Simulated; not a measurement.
# Ga2Se3SPr2, PBE: a self-consistent calculation at fixed positions

Program: an electronic-structure code (development build), plane waves with its own PAW datasets. The cell is a crystal's, with a point defect. It was generated, and needn't be a real material.

## Input

Lengths are in Å, energies in eV and positions fractional. Keys for the starting density, mixing and convergence are left out.

```yaml
crystal:
  lattice:
    - [5.576235, 0.004188, 0.0282]
    - [0.003372, 4.486809, 0.004719]
    - [0.038529, 0.008007, 7.647629]
  atoms:
    - { symbol: Ga, position: [0.255559, 0.955676, 0.895676] }
    - { symbol: Ga, position: [0.731504, 0.982957, 0.105395] }
    - { symbol: Se, position: [0.029745, 0.504326, 0.980264] }
    - { symbol: Se, position: [0.480219, 0.552085, 0.983074] }
    - { symbol: S, position: [0.257221, 0.489941, 0.679006] }
    - { symbol: Se, position: [0.742634, 0.504377, 0.31556] }
    - { symbol: Pr, position: [0.265746, 0.004616, 0.327434] }
    - { symbol: Pr, position: [0.731995, 0.991006, 0.683031] }
kpoints:
  mp_grid: { grid: [3, 4, 3], shift: [0.0, 0.5, 0.0] }
magnetization:
  spin_polarized: false
scf:
  occupations: { method: fermi_dirac }
  lower_state_search: "off"
hamiltonian:
  pseudopotentials: { kind: paw }
  xc: pbe
basis:
  ecutwfc: 420
```

## Result

- Free energy: -38744.0552 eV per cell, -4843.0069 eV per atom (its zero depends on the PAW datasets)
- Energy extrapolated to zero smearing: -38743.4879 eV per cell
- Valence electrons: 106
- k-points at the start of the run: 18
- Spin: not polarised

Electrons near each atom are the smooth valence density's integral over a sphere (radii in Å: Ga 1.40, Se 1.40, S 1.32, Pr 1.40). The spheres may overlap, only waves up to 11 Å⁻¹ are summed, and the values aren't ionic charges.

| Atom | Electrons |
|---|---|
| Ga 1 | 12.24 |
| Ga 2 | 12.00 |
| Se 3 | 15.08 |
| Se 4 | 15.23 |
| S 5 | 5.21 |
| Se 6 | 14.92 |
| Pr 7 | 10.36 |
| Pr 8 | 10.38 |

Long-wave Fourier components of the smooth valence density, as its integral over the cell times exp(-iG·r), in electrons:

| h k l | d, Å | Re | Im |
|---|---|---|---|
| 0 0 1 | 7.647 | 30.8 | -5.23 |
| 1 0 0 | 5.576 | -4.87 | 4.93 |
| 1 0 1 | 4.527 | 14.1 | -6.11 |
| 0 1 0 | 4.487 | -5.08 | 9.07 |
| 1 0 -1 | 4.484 | -14.7 | -8.12 |
| 0 1 1 | 3.873 | -9.65 | 12.7 |
| 0 1 -1 | 3.866 | -6.51 | 2.00 |
| 0 0 2 | 3.824 | 9.51 | 12.5 |
| 1 1 0 | 3.498 | -1.71 | -8.52 |
| 1 -1 0 | 3.493 | -3.82 | -1.02 |
| 1 1 1 | 3.191 | -11.7 | 5.68 |
| 1 -1 1 | 3.183 | -16.8 | 8.23 |
| 1 -1 -1 | 3.172 | 9.87 | 13.0 |
| 1 1 -1 | 3.172 | 13.5 | 1.79 |

This state isn't known to be the ground state.
